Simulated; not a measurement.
# PtCoF6, r2SCAN: a self-consistent calculation at fixed positions

Program: an electronic-structure code (development build), plane waves with its own PAW datasets. The cell is strained, with displaced atoms. It was generated, and needn't be a real material.

## Input

Lengths are in Å, energies in eV and positions fractional. Keys for the starting density, mixing and convergence are left out.

```yaml
crystal:
  lattice:
    - [4.942105, 0.002555, -0.014414]
    - [-2.46884, 4.211927, -0.001918]
    - [-0.014746, -2.8185, 4.542879]
  atoms:
    - { symbol: Pt, position: [0.005027, 0.012378, 0.001507] }
    - { symbol: Co, position: [0.500315, 0.004525, 0.486344] }
    - { symbol: F, position: [0.256244, 0.902496, 0.777542] }
    - { symbol: F, position: [0.848645, 0.108342, 0.775083] }
    - { symbol: F, position: [0.620897, 0.494887, 0.740765] }
    - { symbol: F, position: [0.781134, 0.143062, 0.248887] }
    - { symbol: F, position: [0.109509, 0.890922, 0.239411] }
    - { symbol: F, position: [0.350901, 0.478222, 0.248109] }
kpoints:
  mp_grid: { grid: [5, 5, 4], shift: [0.0, 0.5, 0.0] }
magnetization:
  spin_polarized: true
scf:
  occupations: { method: fermi_dirac }
hamiltonian:
  pseudopotentials: { kind: paw }
  xc: r2scan
basis:
  ecutwfc: 500
```

## Result

- Free energy: -22522.2351 eV per cell, -2815.2794 eV per atom (its zero depends on the PAW datasets)
- Energy extrapolated to zero smearing: -22522.2350 eV per cell
- Valence electrons: 77
- k-points at the start of the run: 51
- Spin: collinear
- Total spin moment of the cell: about 3.0 μB

Electrons near each atom are the smooth valence density's integral over a sphere (radii in Å: Pt 1.40, Co 1.39, F 0.96). The spheres may overlap, only waves up to 11 Å⁻¹ are summed, and the values aren't ionic charges. The spin moments are the program's own, from other spheres that don't overlap.

| Atom | Electrons | Spin moment, μB |
|---|---|---|
| Pt 1 | 18.89 | 0.03 |
| Co 2 | 16.76 | 2.52 |
| F 3 | 6.84 | 0.03 |
| F 4 | 6.91 | 0.03 |
| F 5 | 6.80 | 0.05 |
| F 6 | 6.86 | 0.03 |
| F 7 | 6.88 | 0.04 |
| F 8 | 6.89 | 0.03 |

Long-wave Fourier components of the smooth valence density, as the integral over the cell of the density times exp(-iG·r), in electrons:

| h k l | d, Å | Re | Im |
|---|---|---|---|
| 0 0 1 | 4.537 | 1.72 | -1.48 |
| 1 -1 0 | 4.070 | 0.85 | 0.15 |
| 1 0 0 | 4.061 | 0.31 | -0.09 |
| 0 1 -1 | 4.030 | 2.63 | -0.10 |
| 1 0 -1 | 3.626 | 32.2 | 1.14 |
| 1 -1 1 | 3.607 | 30.5 | 0.80 |
| 0 1 0 | 3.575 | 31.2 | -3.53 |
| 1 -1 -1 | 2.663 | 15.3 | 0.89 |
| 0 1 -2 | 2.653 | 15.8 | -3.75 |
| 1 0 1 | 2.651 | 17.0 | -2.90 |
| 2 -1 0 | 2.471 | 6.23 | -0.49 |
| 1 1 -1 | 2.443 | 8.61 | -1.77 |
| 1 -2 1 | 2.441 | 5.25 | 2.18 |
| 1 0 -2 | 2.302 | -3.71 | 0.74 |

This state isn't known to be the ground state.
